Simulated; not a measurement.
# AgCs2F6Mo, r2SCAN: a self-consistent calculation at fixed positions

Program: an electronic-structure code (development build), plane waves with its own PAW datasets. The cell is a known structure type with other elements put in, at an estimated volume. It was generated, and needn't be a real material.

## Input

Lengths are in Å, energies in eV and positions fractional. Keys for the starting density, mixing and convergence are left out.

```yaml
crystal:
  lattice:
    - [0.0, 4.583634, 4.583634]
    - [4.583634, 0.0, 4.583634]
    - [4.583634, 4.583634, 0.0]
  atoms:
    - { symbol: Ag, position: [0.5, 0.5, 0.5] }
    - { symbol: Cs, position: [0.25, 0.25, 0.25] }
    - { symbol: Cs, position: [0.75, 0.75, 0.75] }
    - { symbol: F, position: [0.782, 0.218, 0.218] }
    - { symbol: F, position: [0.218, 0.782, 0.218] }
    - { symbol: F, position: [0.218, 0.782, 0.782] }
    - { symbol: F, position: [0.782, 0.218, 0.782] }
    - { symbol: F, position: [0.218, 0.218, 0.782] }
    - { symbol: F, position: [0.782, 0.782, 0.218] }
    - { symbol: Mo, position: [0.0, 0.0, 0.0] }
kpoints:
  mp_grid: { grid: [4, 4, 4], shift: [0.0, 0.0, 0.0] }
magnetization:
  spin_polarized: false
scf:
  occupations: { method: fermi_dirac, width: 0.0504 }
  lower_state_search: "off"
hamiltonian:
  pseudopotentials: { kind: paw }
  xc: r2scan
basis:
  ecutwfc: 500
```

## Result

- Free energy: -28807.6785 eV per cell, -2880.7679 eV per atom (its zero depends on the PAW datasets)
- Energy extrapolated to zero smearing: -28807.5693 eV per cell
- Valence electrons: 93
- k-points at the start of the run: 8
- Spin: not polarised

Electrons near each atom are the smooth valence density's integral over a sphere (radii in Å: Ag 1.40, Cs 1.40, F 0.96, Mo 1.40). The spheres may overlap, only waves up to 11 Å⁻¹ are summed, and the values aren't ionic charges.

| Atom | Electrons |
|---|---|
| Ag 1 | 17.75 |
| Cs 2 | 6.68 |
| Cs 3 | 6.68 |
| F 4 | 6.74 |
| F 5 | 6.74 |
| F 6 | 6.74 |
| F 7 | 6.74 |
| F 8 | 6.74 |
| F 9 | 6.74 |
| Mo 10 | 13.07 |

Long-wave Fourier components of the smooth valence density, as its integral over the cell times exp(-iG·r), in electrons:

| h k l | d, Å | Re | Im |
|---|---|---|---|
| 0 0 1 | 5.293 | 2.57 | 0.00 |
| 0 1 0 | 5.293 | 2.57 | 0.00 |
| 1 0 0 | 5.293 | 2.57 | 0.00 |
| 1 1 1 | 5.293 | 2.57 | 0.00 |
| 0 1 1 | 4.584 | 29.1 | 0.00 |
| 1 0 1 | 4.584 | 29.1 | 0.00 |
| 1 1 0 | 4.584 | 29.1 | 0.00 |
| 1 2 1 | 3.241 | 18.8 | 0.00 |
| 2 1 1 | 3.241 | 18.8 | 0.00 |
| 0 1 -1 | 3.241 | 18.8 | 0.00 |
| 1 0 -1 | 3.241 | 18.8 | 0.00 |
| 1 1 2 | 3.241 | 18.8 | 0.00 |
| 1 -1 0 | 3.241 | 18.8 | 0.00 |
| 0 1 2 | 2.764 | -6.73 | 0.00 |

This state isn't known to be the ground state.
